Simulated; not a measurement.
# RhMn3N, PBE: a self-consistent calculation at fixed positions

Program: an electronic-structure code (development build), plane waves with its own PAW datasets. The cell matches entry 1009048 of the Crystallography Open Database, at 1.044 times its volume per atom.

## Input

Lengths are in Å, energies in eV and positions fractional. Keys for the starting density, mixing and convergence are left out.

```yaml
crystal:
  lattice:
    - [3.995237, 0.0, 0.0]
    - [0.0, 3.995237, 0.0]
    - [0.0, 0.0, 3.995237]
  atoms:
    - { symbol: Rh, position: [0.0, 0.0, 0.0] }
    - { symbol: Mn, position: [0.0, 0.5, 0.5] }
    - { symbol: Mn, position: [0.5, 0.0, 0.5] }
    - { symbol: Mn, position: [0.5, 0.5, 0.0] }
    - { symbol: "N", position: [0.5, 0.5, 0.5] }
kpoints:
  mp_grid: { grid: [5, 5, 5], shift: [0.0, 0.0, 0.0] }
magnetization:
  spin_polarized: false
scf:
  occupations: { method: cold, width: 0.0497 }
  lower_state_search: "off"
hamiltonian:
  pseudopotentials: { kind: paw }
  xc: pbe
basis:
  ecutwfc: 420
```

## Result

- Free energy: -18482.6359 eV per cell, -3696.5272 eV per atom (its zero depends on the PAW datasets)
- Energy extrapolated to zero smearing: -18482.6359 eV per cell
- Valence electrons: 67
- k-points at the start of the run: 10
- Spin: not polarised

Electrons near each atom are the smooth valence density's integral over a sphere (radii in Å: Rh 1.40, Mn 1.40, N 1.02). The spheres may overlap, only waves up to 11 Å⁻¹ are summed, and the values aren't ionic charges.

| Atom | Electrons |
|---|---|
| Rh 1 | 16.06 |
| Mn 2 | 14.70 |
| Mn 3 | 14.70 |
| Mn 4 | 14.70 |
| N 5 | 5.03 |

Long-wave Fourier components of the smooth valence density, as its integral over the cell times exp(-iG·r), in electrons:

| h k l | d, Å | Re | Im |
|---|---|---|---|
| 0 0 1 | 3.995 | -2.94 | 0.00 |
| 0 1 0 | 3.995 | -2.94 | 0.00 |
| 1 0 0 | 3.995 | -2.94 | 0.00 |
| 0 1 1 | 2.825 | 3.26 | 0.00 |
| 0 1 -1 | 2.825 | 3.26 | 0.00 |
| 1 0 1 | 2.825 | 3.26 | 0.00 |
| 1 0 -1 | 2.825 | 3.26 | 0.00 |
| 1 1 0 | 2.825 | 3.26 | 0.00 |
| 1 -1 0 | 2.825 | 3.26 | 0.00 |
| 1 1 1 | 2.307 | 31.1 | 0.00 |
| 1 1 -1 | 2.307 | 31.1 | 0.00 |
| 1 -1 1 | 2.307 | 31.1 | 0.00 |
| 1 -1 -1 | 2.307 | 31.1 | 0.00 |
| 0 0 2 | 1.998 | 31.0 | 0.00 |

This state isn't known to be the ground state.
